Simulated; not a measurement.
# CoGe2, a composed functional: a self-consistent calculation at fixed positions

Program: an electronic-structure code (development build), plane waves with its own PAW datasets. The cell is a known structure type with other elements put in, at an estimated volume. It was generated, and needn't be a real material.

## Input

Lengths are in Å, energies in eV and positions fractional. Keys for the starting density, mixing and convergence are left out.

```yaml
crystal:
  lattice:
    - [0.0, 2.840493, 2.840493]
    - [2.840493, 0.0, 2.840493]
    - [2.840493, 2.840493, 0.0]
  atoms:
    - { symbol: Co, position: [0.0, 0.0, 0.0] }
    - { symbol: Ge, position: [0.25, 0.25, 0.25] }
    - { symbol: Ge, position: [0.75, 0.75, 0.75] }
kpoints:
  mp_grid: { grid: [6, 6, 6], shift: [0.0, 0.0, 0.0] }
magnetization:
  spin_polarized: false
scf:
  occupations: { method: fermi_dirac, width: 0.01 }
  lower_state_search: "off"
hamiltonian:
  pseudopotentials: { kind: paw }
  xc: { exchange: b88, correlation: pbe }
basis:
  ecutwfc: 420
```

## Result

- Free energy: -13744.5430 eV per cell, -4581.5143 eV per atom (its zero depends on the PAW datasets)
- Energy extrapolated to zero smearing: -13744.5427 eV per cell
- Valence electrons: 45
- k-points at the start of the run: 16
- Spin: not polarised

Electrons near each atom are the smooth valence density's integral over a sphere (radii in Å: Co 1.39, Ge 1.40). The spheres may overlap, only waves up to 11 Å⁻¹ are summed, and the values aren't ionic charges.

| Atom | Electrons |
|---|---|
| Co 1 | 17.09 |
| Ge 2 | 12.98 |
| Ge 3 | 12.98 |

Long-wave Fourier components of the smooth valence density, as the integral over the cell of the density times exp(-iG·r), in electrons:

| h k l | d, Å | Re | Im |
|---|---|---|---|
| 0 0 1 | 3.280 | 13.2 | 0.00 |
| 0 1 0 | 3.280 | 13.2 | 0.00 |
| 1 0 0 | 3.280 | 13.2 | 0.00 |
| 1 1 1 | 3.280 | 13.2 | 0.00 |
| 0 1 1 | 2.841 | -6.39 | 0.00 |
| 1 0 1 | 2.841 | -6.39 | 0.00 |
| 1 1 0 | 2.841 | -6.39 | 0.00 |
| 0 1 -1 | 2.009 | 24.2 | 0.00 |
| 1 0 -1 | 2.009 | 24.2 | 0.00 |
| 1 1 2 | 2.009 | 24.2 | 0.00 |
| 1 2 1 | 2.009 | 24.2 | 0.00 |
| 1 -1 0 | 2.009 | 24.2 | 0.00 |
| 2 1 1 | 2.009 | 24.2 | 0.00 |
| 0 1 2 | 1.713 | 8.17 | 0.00 |

This state isn't known to be the ground state. Spin polarisation was switched off, and a magnetic state may lie much lower.
